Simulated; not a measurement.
# As10Sm2, r2SCAN: a self-consistent calculation at fixed positions

Program: an electronic-structure code (development build), plane waves with its own PAW datasets. The cell is a known structure type with other elements put in, then strained and with its atoms displaced. It was generated, and needn't be a real material.

## Input

Lengths are in Å, energies in eV and positions fractional. Keys for the starting density, mixing and convergence are left out.

```yaml
crystal:
  lattice:
    - [5.144499, -0.011791, -0.003738]
    - [-0.023347, 10.170775, 0.025066]
    - [-1.55589, 0.017495, 5.66224]
  atoms:
    - { symbol: As, position: [0.212737, 0.247678, 0.56706] }
    - { symbol: As, position: [0.783508, 0.745846, 0.437474] }
    - { symbol: Sm, position: [0.478338, 0.246665, 0.130808] }
    - { symbol: Sm, position: [0.544164, 0.749657, 0.876822] }
    - { symbol: As, position: [0.802112, 0.048902, 0.891739] }
    - { symbol: As, position: [0.189201, 0.533519, 0.104085] }
    - { symbol: As, position: [0.204949, 0.945854, 0.117744] }
    - { symbol: As, position: [0.804515, 0.448851, 0.902348] }
    - { symbol: As, position: [0.892136, 0.086744, 0.547935] }
    - { symbol: As, position: [0.128266, 0.594088, 0.470383] }
    - { symbol: As, position: [0.132585, 0.915513, 0.461124] }
    - { symbol: As, position: [0.873038, 0.406937, 0.541686] }
kpoints:
  mp_grid: { grid: [4, 2, 3], shift: [0.0, 0.0, 0.0] }
magnetization:
  spin_polarized: false
scf:
  occupations: { method: fermi_dirac }
  lower_state_search: standard
hamiltonian:
  pseudopotentials: { kind: paw }
  xc: r2scan
basis:
  ecutwfc: 500
```

## Result

- Free energy: -65156.4171 eV per cell, -5429.7014 eV per atom (its zero depends on the PAW datasets)
- Energy extrapolated to zero smearing: -65156.2183 eV per cell
- Valence electrons: 182
- k-points at the start of the run: 14
- Spin: not polarised

Electrons near each atom are the smooth valence density's integral over a sphere (radii in Å: As 1.40, Sm 1.40). The spheres may overlap, only waves up to 11 Å⁻¹ are summed, and the values aren't ionic charges.

| Atom | Electrons |
|---|---|
| As 1 | 14.26 |
| As 2 | 14.20 |
| Sm 3 | 13.58 |
| Sm 4 | 13.57 |
| As 5 | 14.28 |
| As 6 | 14.32 |
| As 7 | 14.33 |
| As 8 | 14.38 |
| As 9 | 14.52 |
| As 10 | 14.30 |
| As 11 | 14.47 |
| As 12 | 14.33 |

Long-wave Fourier components of the smooth valence density, as its integral over the cell times exp(-iG·r), in electrons:

| h k l | d, Å | Re | Im |
|---|---|---|---|
| 0 1 0 | 10.171 | 0.44 | -1.19 |
| 0 0 1 | 5.661 | -15.9 | 0.57 |
| 0 2 0 | 5.085 | 14.0 | 1.27 |
| 1 0 0 | 4.960 | 34.2 | 0.28 |
| 0 1 1 | 4.957 | 6.82 | -0.95 |
| 0 1 -1 | 4.936 | -9.96 | -0.83 |
| 1 -1 0 | 4.463 | -3.66 | -0.48 |
| 1 1 0 | 4.452 | 2.60 | -2.70 |
| 1 0 -1 | 4.346 | -10.5 | 1.36 |
| 1 -1 -1 | 4.006 | 12.8 | -0.17 |
| 1 1 -1 | 3.987 | -13.5 | 1.73 |
| 0 2 1 | 3.792 | 19.8 | 2.26 |
| 0 2 -1 | 3.774 | 14.6 | 3.42 |
| 1 -2 0 | 3.556 | 39.0 | -2.43 |

This state isn't known to be the ground state.
